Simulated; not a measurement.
# In2Na4F8, r2SCAN: a self-consistent calculation at fixed positions

Program: an electronic-structure code (development build), plane waves with its own PAW datasets. The cell is a known structure type with other elements put in, at an estimated volume. It was generated, and needn't be a real material.

## Input

Lengths are in Å, energies in eV and positions fractional. Keys for the starting density, mixing and convergence are left out.

```yaml
crystal:
  lattice:
    - [3.487805, 0.0, 0.0]
    - [0.0, 9.947744, 0.0]
    - [-0.293432, 0.0, 5.894254]
  atoms:
    - { symbol: In, position: [0.0, 0.0, 0.0] }
    - { symbol: In, position: [0.0, 0.5, 0.5] }
    - { symbol: Na, position: [0.5128, 0.1826, 0.4272] }
    - { symbol: Na, position: [0.4872, 0.6826, 0.0728] }
    - { symbol: Na, position: [0.4872, 0.8174, 0.5728] }
    - { symbol: Na, position: [0.5128, 0.3174, 0.9272] }
    - { symbol: F, position: [0.5627, 0.4507, 0.2619] }
    - { symbol: F, position: [0.4373, 0.9507, 0.2381] }
    - { symbol: F, position: [0.4373, 0.5493, 0.7381] }
    - { symbol: F, position: [0.5627, 0.0493, 0.7619] }
    - { symbol: F, position: [0.0061, 0.1922, 0.1367] }
    - { symbol: F, position: [0.9939, 0.6922, 0.3633] }
    - { symbol: F, position: [0.9939, 0.8078, 0.8633] }
    - { symbol: F, position: [0.0061, 0.3078, 0.6367] }
kpoints:
  mp_grid: { grid: [5, 2, 3], shift: [0.5, 0.0, 0.5] }
magnetization:
  spin_polarized: false
scf:
  occupations: { method: fermi_dirac }
  lower_state_search: "off"
hamiltonian:
  pseudopotentials: { kind: paw }
  xc: r2scan
basis:
  ecutwfc: 500
```

## Result

- Free energy: -23668.6574 eV per cell, -1690.6184 eV per atom (its zero depends on the PAW datasets)
- Energy extrapolated to zero smearing: -23668.6314 eV per cell
- Valence electrons: 118
- k-points at the start of the run: 16
- Spin: not polarised

Electrons near each atom are the smooth valence density's integral over a sphere (radii in Å: In 1.40, Na 1.40, F 0.96). The spheres may overlap, only waves up to 11 Å⁻¹ are summed, and the values aren't ionic charges.

| Atom | Electrons |
|---|---|
| In 1 | 11.59 |
| In 2 | 11.59 |
| Na 3 | 8.26 |
| Na 4 | 8.26 |
| Na 5 | 8.26 |
| Na 6 | 8.26 |
| F 7 | 6.73 |
| F 8 | 6.73 |
| F 9 | 6.73 |
| F 10 | 6.73 |
| F 11 | 6.75 |
| F 12 | 6.75 |
| F 13 | 6.75 |
| F 14 | 6.75 |

Long-wave Fourier components of the smooth valence density, as its integral over the cell times exp(-iG·r), in electrons:

| h k l | d, Å | Re | Im |
|---|---|---|---|
| 0 1 1 | 5.071 | 17.0 | 0.00 |
| 0 1 -1 | 5.071 | 17.0 | 0.00 |
| 0 2 0 | 4.974 | 1.45 | 0.00 |
| 0 2 1 | 3.801 | -7.71 | 0.00 |
| 0 2 -1 | 3.801 | 7.71 | 0.00 |
| 1 0 0 | 3.483 | -9.40 | 0.00 |
| 1 1 0 | 3.288 | 3.91 | 0.00 |
| 1 -1 0 | 3.288 | -3.91 | 0.00 |
| 0 0 2 | 2.947 | 6.05 | 0.00 |
| 1 1 -1 | 2.930 | 36.0 | 0.00 |
| 1 -1 -1 | 2.930 | 36.0 | 0.00 |
| 0 3 1 | 2.890 | 25.5 | 0.00 |
| 0 3 -1 | 2.890 | 25.5 | 0.00 |
| 1 2 0 | 2.853 | -0.65 | 0.00 |

This state isn't known to be the ground state.
